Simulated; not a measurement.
# Se2Cu3Cl2O6, PBE: a self-consistent calculation at fixed positions

Program: an electronic-structure code (development build), plane waves with its own PAW datasets. The cell matches entry 2015726 of the Crystallography Open Database, at 1.042 times its volume per atom.

## Input

Lengths are in Å, energies in eV and positions fractional. Keys for the starting density, mixing and convergence are left out.

```yaml
crystal:
  lattice:
    - [4.527839, 3.15078, 0.0]
    - [4.527839, -3.15078, 0.0]
    - [2.658527, 0.0, -7.210898]
  atoms:
    - { symbol: Se, position: [0.84244, 0.84244, 0.73715] }
    - { symbol: Se, position: [0.15756, 0.15756, 0.26285] }
    - { symbol: Cu, position: [0.0, 0.0, 0.0] }
    - { symbol: Cu, position: [0.43034, 0.43034, 0.82039] }
    - { symbol: Cu, position: [0.56966, 0.56966, 0.17961] }
    - { symbol: Cl, position: [0.28908, 0.28908, 0.62983] }
    - { symbol: Cl, position: [0.71092, 0.71092, 0.37017] }
    - { symbol: O, position: [0.72895, 0.11095, 0.8494] }
    - { symbol: O, position: [0.88905, 0.27105, 0.1506] }
    - { symbol: O, position: [0.27105, 0.88905, 0.1506] }
    - { symbol: O, position: [0.11095, 0.72895, 0.8494] }
    - { symbol: O, position: [0.3508, 0.3508, 0.1343] }
    - { symbol: O, position: [0.6492, 0.6492, 0.8657] }
kpoints:
  mp_grid: { grid: [4, 4, 3], shift: [0.0, 0.0, 0.5] }
magnetization:
  spin_polarized: false
scf:
  occupations: { method: fermi_dirac }
  lower_state_search: "off"
hamiltonian:
  pseudopotentials: { kind: paw }
  xc: pbe
basis:
  ecutwfc: 420
```

## Result

- Free energy: -36370.4573 eV per cell, -2797.7275 eV per atom (its zero depends on the PAW datasets)
- Energy extrapolated to zero smearing: -36370.3696 eV per cell
- Valence electrons: 139
- k-points at the start of the run: 17
- Spin: not polarised

Electrons near each atom are the smooth valence density's integral over a sphere (radii in Å: Se 1.40, Cu 1.40, Cl 1.28, O 0.95). The spheres may overlap, only waves up to 11 Å⁻¹ are summed, and the values aren't ionic charges.

| Atom | Electrons |
|---|---|
| Se 1 | 16.41 |
| Se 2 | 16.41 |
| Cu 3 | 18.84 |
| Cu 4 | 18.66 |
| Cu 5 | 18.66 |
| Cl 6 | 6.18 |
| Cl 7 | 6.18 |
| O 8 | 5.72 |
| O 9 | 5.72 |
| O 10 | 5.72 |
| O 11 | 5.72 |
| O 12 | 5.74 |
| O 13 | 5.74 |

Long-wave Fourier components of the smooth valence density, as its integral over the cell times exp(-iG·r), in electrons:

| h k l | d, Å | Re | Im |
|---|---|---|---|
| 0 0 1 | 7.211 | 43.2 | 0.00 |
| 0 1 0 | 5.061 | -1.34 | 0.00 |
| 1 0 0 | 5.061 | -1.34 | 0.00 |
| 0 1 1 | 4.614 | -6.71 | 0.00 |
| 1 0 1 | 4.614 | -6.71 | 0.00 |
| 1 1 1 | 4.383 | -19.6 | 0.00 |
| 1 1 0 | 4.248 | 26.2 | 0.00 |
| 0 1 -1 | 3.792 | 14.0 | 0.00 |
| 1 0 -1 | 3.792 | 14.0 | 0.00 |
| 0 0 2 | 3.605 | -35.1 | 0.00 |
| 1 1 2 | 3.387 | -7.56 | 0.00 |
| 0 1 2 | 3.272 | 13.7 | 0.00 |
| 1 0 2 | 3.272 | 13.7 | 0.00 |
| 1 1 -1 | 3.207 | 81.3 | 0.00 |

This state isn't known to be the ground state.
